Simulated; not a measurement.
# Se4Ga2Cd, PBE with spin-orbit coupling: a self-consistent calculation at fixed positions

Program: an electronic-structure code (development build), plane waves with its own PAW datasets. The cell matches entry 1537373 of the Crystallography Open Database, at 1.021 times its volume per atom.

## Input

Lengths are in Å, energies in eV and positions fractional. Keys for the starting density, mixing and convergence are left out.

```yaml
crystal:
  lattice:
    - [0.0, 5.783237, 0.0]
    - [5.783237, 0.0, 0.0]
    - [2.891618, 2.891618, -5.402589]
  atoms:
    - { symbol: Se, position: [0.39, 0.38, 0.74] }
    - { symbol: Se, position: [0.62, 0.13, 0.26] }
    - { symbol: Se, position: [0.87, 0.88, 0.74] }
    - { symbol: Se, position: [0.12, 0.61, 0.26] }
    - { symbol: Ga, position: [0.75, 0.25, 0.5] }
    - { symbol: Ga, position: [0.5, 0.5, 0.0] }
    - { symbol: Cd, position: [0.0, 0.0, 0.0] }
kpoints:
  mp_grid: { grid: [4, 4, 4], shift: [0.0, 0.0, 0.5] }
magnetization:
  noncollinear: true
  spin_orbit: true
scf:
  occupations: { method: fermi_dirac }
hamiltonian:
  pseudopotentials: { kind: paw_fr }
  xc: pbe
basis:
  ecutwfc: 420
```

## Result

- Free energy: -37704.2141 eV per cell, -5386.3163 eV per atom (its zero depends on the PAW datasets)
- Energy extrapolated to zero smearing: -37704.2141 eV per cell
- Valence electrons: 110
- k-points at the start of the run: 12
- Spin: spinor wavefunctions, with every site's spin moment under 0.01 μB

Electrons near each atom are the smooth valence density's integral over a sphere (radii in Å: Se 1.40, Ga 1.40, Cd 1.40). The spheres may overlap, only waves up to 11 Å⁻¹ are summed, and the values aren't ionic charges.

| Atom | Electrons |
|---|---|
| Se 1 | 15.09 |
| Se 2 | 15.09 |
| Se 3 | 15.09 |
| Se 4 | 15.09 |
| Ga 5 | 12.21 |
| Ga 6 | 12.04 |
| Cd 7 | 18.92 |

Long-wave Fourier components of the smooth valence density, as its integral over the cell times exp(-iG·r), in electrons:

| h k l | d, Å | Re | Im |
|---|---|---|---|
| 0 0 1 | 5.403 | 13.8 | 0.00 |
| 0 1 1 | 5.099 | 4.79 | 12.3 |
| 1 0 1 | 5.099 | 4.79 | -12.3 |
| 0 1 0 | 5.099 | 4.79 | -12.3 |
| 1 0 0 | 5.099 | 4.79 | 12.3 |
| 1 -1 0 | 4.089 | 15.7 | 0.00 |
| 1 1 1 | 4.089 | 15.7 | 0.00 |
| 1 1 2 | 3.261 | 33.0 | -45.7 |
| 1 -1 1 | 3.261 | 33.0 | 45.7 |
| 1 -1 -1 | 3.261 | 33.0 | -45.7 |
| 1 1 0 | 3.261 | 33.0 | 45.7 |
| 0 1 2 | 3.057 | 5.62 | -8.07 |
| 1 0 2 | 3.057 | 5.62 | 8.07 |
| 1 0 -1 | 3.057 | 5.62 | -8.07 |

This state isn't known to be the ground state.
